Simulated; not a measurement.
# Zn2P4O8, r2SCAN: a self-consistent calculation at fixed positions

Program: an electronic-structure code (development build), plane waves with its own PAW datasets. The cell is disordered. It was generated, and needn't be a real material.

## Input

Lengths are in Å, energies in eV and positions fractional. Keys for the starting density, mixing and convergence are left out.

```yaml
crystal:
  lattice:
    - [5.306815, 0.328371, -0.157196]
    - [0.360431, 5.257849, 0.415239]
    - [0.226584, 1.14331, 6.574434]
  atoms:
    - { symbol: Zn, position: [0.06085, 0.708658, 0.636352] }
    - { symbol: Zn, position: [0.93758, 0.245115, 0.973964] }
    - { symbol: P, position: [0.337113, 0.882814, 0.905282] }
    - { symbol: P, position: [0.863668, 0.361914, 0.401248] }
    - { symbol: P, position: [0.603324, 0.951617, 0.469293] }
    - { symbol: P, position: [0.409423, 0.378557, 0.917032] }
    - { symbol: O, position: [0.421946, 0.589155, 0.436826] }
    - { symbol: O, position: [0.183995, 0.247845, 0.649773] }
    - { symbol: O, position: [0.571328, 0.261768, 0.646377] }
    - { symbol: O, position: [0.29384, 0.937506, 0.23575] }
    - { symbol: O, position: [0.666705, 0.923679, 0.135283] }
    - { symbol: O, position: [0.208603, 0.449616, 0.20361] }
    - { symbol: O, position: [0.76076, 0.917055, 0.841222] }
    - { symbol: O, position: [0.654155, 0.569931, 0.095158] }
kpoints:
  mp_grid: { grid: [4, 4, 3], shift: [0.0, 0.0, 0.5] }
magnetization:
  spin_polarized: false
scf:
  occupations: { method: methfessel_paxton, width: 0.0161 }
  lower_state_search: "off"
hamiltonian:
  pseudopotentials: { kind: paw }
  xc: r2scan
basis:
  ecutwfc: 500
```

## Result

- Free energy: -14203.9166 eV per cell, -1014.5655 eV per atom (its zero depends on the PAW datasets)
- Energy extrapolated to zero smearing: -14203.9167 eV per cell
- Valence electrons: 92
- k-points at the start of the run: 26
- Spin: not polarised

Electrons near each atom are the smooth valence density's integral over a sphere (radii in Å: Zn 1.40, P 1.39, O 0.95). The spheres may overlap, only waves up to 11 Å⁻¹ are summed, and the values aren't ionic charges.

| Atom | Electrons |
|---|---|
| Zn 1 | 10.84 |
| Zn 2 | 10.79 |
| P 3 | 3.95 |
| P 4 | 3.88 |
| P 5 | 3.91 |
| P 6 | 4.09 |
| O 7 | 5.29 |
| O 8 | 5.42 |
| O 9 | 5.42 |
| O 10 | 5.33 |
| O 11 | 5.35 |
| O 12 | 5.35 |
| O 13 | 5.36 |
| O 14 | 5.38 |

Long-wave Fourier components of the smooth valence density, as its integral over the cell times exp(-iG·r), in electrons:

| h k l | d, Å | Re | Im |
|---|---|---|---|
| 0 0 1 | 6.464 | 4.81 | 4.11 |
| 1 0 0 | 5.275 | 1.16 | -1.16 |
| 0 1 0 | 5.077 | -1.79 | -2.00 |
| 0 1 1 | 4.589 | 9.44 | -3.62 |
| 1 0 -1 | 4.122 | 4.10 | 1.10 |
| 1 0 1 | 4.053 | 0.97 | 19.8 |
| 1 1 0 | 3.916 | -0.76 | 2.68 |
| 1 1 1 | 3.654 | -15.2 | -11.7 |
| 0 1 -1 | 3.581 | 1.51 | -9.44 |
| 1 -1 0 | 3.446 | -2.70 | 10.7 |
| 1 -1 -1 | 3.298 | -3.99 | 11.6 |
| 0 0 2 | 3.232 | 2.26 | -13.6 |
| 1 1 -1 | 3.110 | 10.4 | -13.6 |
| 0 1 2 | 3.100 | -2.17 | -1.63 |

This state isn't known to be the ground state.
